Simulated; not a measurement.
# IrO6Ba2Sr, PBE: a self-consistent calculation at fixed positions

Program: an electronic-structure code (development build), plane waves with its own PAW datasets. The cell is strained, with displaced atoms. It was generated, and needn't be a real material.

## Input

Lengths are in Å, energies in eV and positions fractional. Keys for the starting density, mixing and convergence are left out.

```yaml
crystal:
  lattice:
    - [5.823617, -0.045648, 0.052778]
    - [2.829731, 4.966726, 0.022994]
    - [2.899695, 1.621532, 4.965728]
  atoms:
    - { symbol: Ir, position: [0.493557, 0.491172, 0.50604] }
    - { symbol: O, position: [0.712368, 0.712804, 0.28984] }
    - { symbol: O, position: [0.264528, 0.726027, 0.735128] }
    - { symbol: O, position: [0.712858, 0.284831, 0.732829] }
    - { symbol: O, position: [0.311256, 0.282332, 0.714831] }
    - { symbol: O, position: [0.295022, 0.733873, 0.252193] }
    - { symbol: O, position: [0.7282, 0.260041, 0.28147] }
    - { symbol: Ba, position: [0.250939, 0.241184, 0.254601] }
    - { symbol: Ba, position: [0.737407, 0.747984, 0.757963] }
    - { symbol: Sr, position: [0.01636, 0.986197, 0.000711] }
kpoints:
  mp_grid: { grid: [4, 4, 4], shift: [0.5, 0.0, 0.0] }
magnetization:
  spin_polarized: false
scf:
  occupations: { method: fermi_dirac }
  lower_state_search: "off"
hamiltonian:
  pseudopotentials: { kind: paw }
  xc: pbe
basis:
  ecutwfc: 420
```

## Result

- Free energy: -30786.2341 eV per cell, -3078.6234 eV per atom (its zero depends on the PAW datasets)
- Energy extrapolated to zero smearing: -30786.1259 eV per cell
- Valence electrons: 83
- k-points at the start of the run: 32
- Spin: not polarised

Electrons near each atom are the smooth valence density's integral over a sphere (radii in Å: Ir 1.40, O 0.95, Ba 1.40, Sr 1.40). The spheres may overlap, only waves up to 11 Å⁻¹ are summed, and the values aren't ionic charges.

| Atom | Electrons |
|---|---|
| Ir 1 | 18.20 |
| O 2 | 5.79 |
| O 3 | 5.76 |
| O 4 | 5.74 |
| O 5 | 6.03 |
| O 6 | 5.74 |
| O 7 | 5.75 |
| Ba 8 | 7.38 |
| Ba 9 | 7.38 |
| Sr 10 | 8.47 |

Long-wave Fourier components of the smooth valence density, as its integral over the cell times exp(-iG·r), in electrons:

| h k l | d, Å | Re | Im |
|---|---|---|---|
| 0 0 1 | 4.940 | -10.8 | 0.49 |
| 1 0 0 | 4.789 | -14.0 | -0.90 |
| 0 1 0 | 4.734 | -11.0 | 0.00 |
| 1 1 1 | 4.729 | -12.2 | -0.53 |
| 1 0 1 | 4.216 | 18.7 | -2.10 |
| 0 1 1 | 4.130 | 18.4 | 0.77 |
| 1 1 0 | 4.116 | 19.9 | 0.64 |
| 1 1 2 | 2.984 | 12.5 | -0.55 |
| 0 1 -1 | 2.981 | 13.1 | 3.36 |
| 1 0 -1 | 2.976 | 13.3 | -0.05 |
| 1 -1 0 | 2.918 | 12.3 | -1.86 |
| 2 1 1 | 2.911 | 13.8 | 2.72 |
| 1 2 1 | 2.858 | 12.4 | 0.83 |
| 1 0 2 | 2.575 | -4.04 | 0.31 |

This state isn't known to be the ground state.
